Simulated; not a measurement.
# Mn4Ge2O8, a composed functional: a self-consistent calculation at fixed positions

Program: an electronic-structure code (development build), plane waves with its own PAW datasets. The cell matches entry 9000262 of the Crystallography Open Database, at 0.978 times its volume per atom.

## Input

Lengths are in Å, energies in eV and positions fractional. Keys for the starting density, mixing and convergence are left out.

```yaml
crystal:
  lattice:
    - [5.22274646, 0.0, 0.0]
    - [0.0, 9.20481769, 0.0]
    - [0.0, 0.0, 2.93196371]
  atoms:
    - { symbol: Mn, position: [0.0622, 0.3222, 0.5], spin: 4.5 }
    - { symbol: Mn, position: [0.9378, 0.6778, 0.5], spin: 4.5 }
    - { symbol: Mn, position: [0.5622, 0.1778, 0.5], spin: 4.5 }
    - { symbol: Mn, position: [0.4378, 0.8222, 0.5], spin: 4.5 }
    - { symbol: Ge, position: [0.0, 0.0, 0.0] }
    - { symbol: Ge, position: [0.5, 0.5, 0.0] }
    - { symbol: O, position: [0.2295, 0.0433, 0.5] }
    - { symbol: O, position: [0.7705, 0.9567, 0.5] }
    - { symbol: O, position: [0.7295, 0.4567, 0.5] }
    - { symbol: O, position: [0.2705, 0.5433, 0.5] }
    - { symbol: O, position: [0.3722, 0.3141, 0.0] }
    - { symbol: O, position: [0.6278, 0.6859, 0.0] }
    - { symbol: O, position: [0.8722, 0.1859, 0.0] }
    - { symbol: O, position: [0.1278, 0.8141, 0.0] }
kpoints:
  mp_grid: { grid: [4, 2, 6], shift: [0.5, 0.5, 0.5] }
magnetization:
  spin_polarized: true
scf:
  occupations: { method: fermi_dirac }
hamiltonian:
  pseudopotentials: { kind: paw }
  xc:
    exchange: { pbe: { weight: 1.0, kappa: 1.001, mu: 0.2016 } }
    correlation: { pbesol: 1.0 }
basis:
  ecutwfc: 420
```

## Result

- Free energy: -28726.6187 eV per cell, -2051.9013 eV per atom (its zero depends on the PAW datasets)
- Energy extrapolated to zero smearing: -28726.6181 eV per cell
- Valence electrons: 136
- k-points at the start of the run: 24 (the crystal's symmetry wasn't imposed)
- Spin: collinear
- Total spin moment of the cell: about 0.0 μB

Electrons near each atom are the smooth valence density's integral over a sphere (radii in Å: Mn 1.40, Ge 1.40, O 0.95). The spheres may overlap, only waves up to 11 Å⁻¹ are summed, and the values aren't ionic charges. The spin moments are the program's own, from other spheres that don't overlap.

| Atom | Electrons | Spin moment, μB |
|---|---|---|
| Mn 1 | 14.29 | -3.99 |
| Mn 2 | 14.29 | -3.99 |
| Mn 3 | 14.29 | 3.99 |
| Mn 4 | 14.29 | 3.99 |
| Ge 5 | 14.51 | 0.01 |
| Ge 6 | 14.51 | -0.01 |
| O 7 | 5.77 | 0.05 |
| O 8 | 5.77 | 0.05 |
| O 9 | 5.77 | -0.05 |
| O 10 | 5.77 | -0.05 |
| O 11 | 5.78 | 0.00 |
| O 12 | 5.78 | 0.00 |
| O 13 | 5.78 | 0.00 |
| O 14 | 5.78 | 0.00 |

Long-wave Fourier components of the smooth valence density, as the integral over the cell of the density times exp(-iG·r), in electrons:

| h k l | d, Å | Re | Im |
|---|---|---|---|
| 0 2 0 | 4.602 | -4.44 | 0.00 |
| 1 1 0 | 4.543 | 11.2 | 0.00 |
| 1 -1 0 | 4.543 | 11.2 | 0.00 |
| 1 2 0 | 3.453 | 13.5 | 0.00 |
| 1 -2 0 | 3.453 | -13.5 | 0.00 |
| 0 0 1 | 2.932 | -22.2 | 0.00 |
| 1 3 0 | 2.646 | 43.1 | 0.00 |
| 1 -3 0 | 2.646 | 43.1 | 0.00 |
| 2 0 0 | 2.611 | 28.1 | 0.00 |
| 2 1 0 | 2.512 | -9.99 | 0.00 |
| 2 -1 0 | 2.512 | 9.99 | 0.00 |
| 0 2 1 | 2.473 | 15.4 | 0.00 |
| 0 2 -1 | 2.473 | 15.4 | 0.00 |
| 1 1 1 | 2.463 | 34.1 | 0.00 |

This state isn't known to be the ground state.
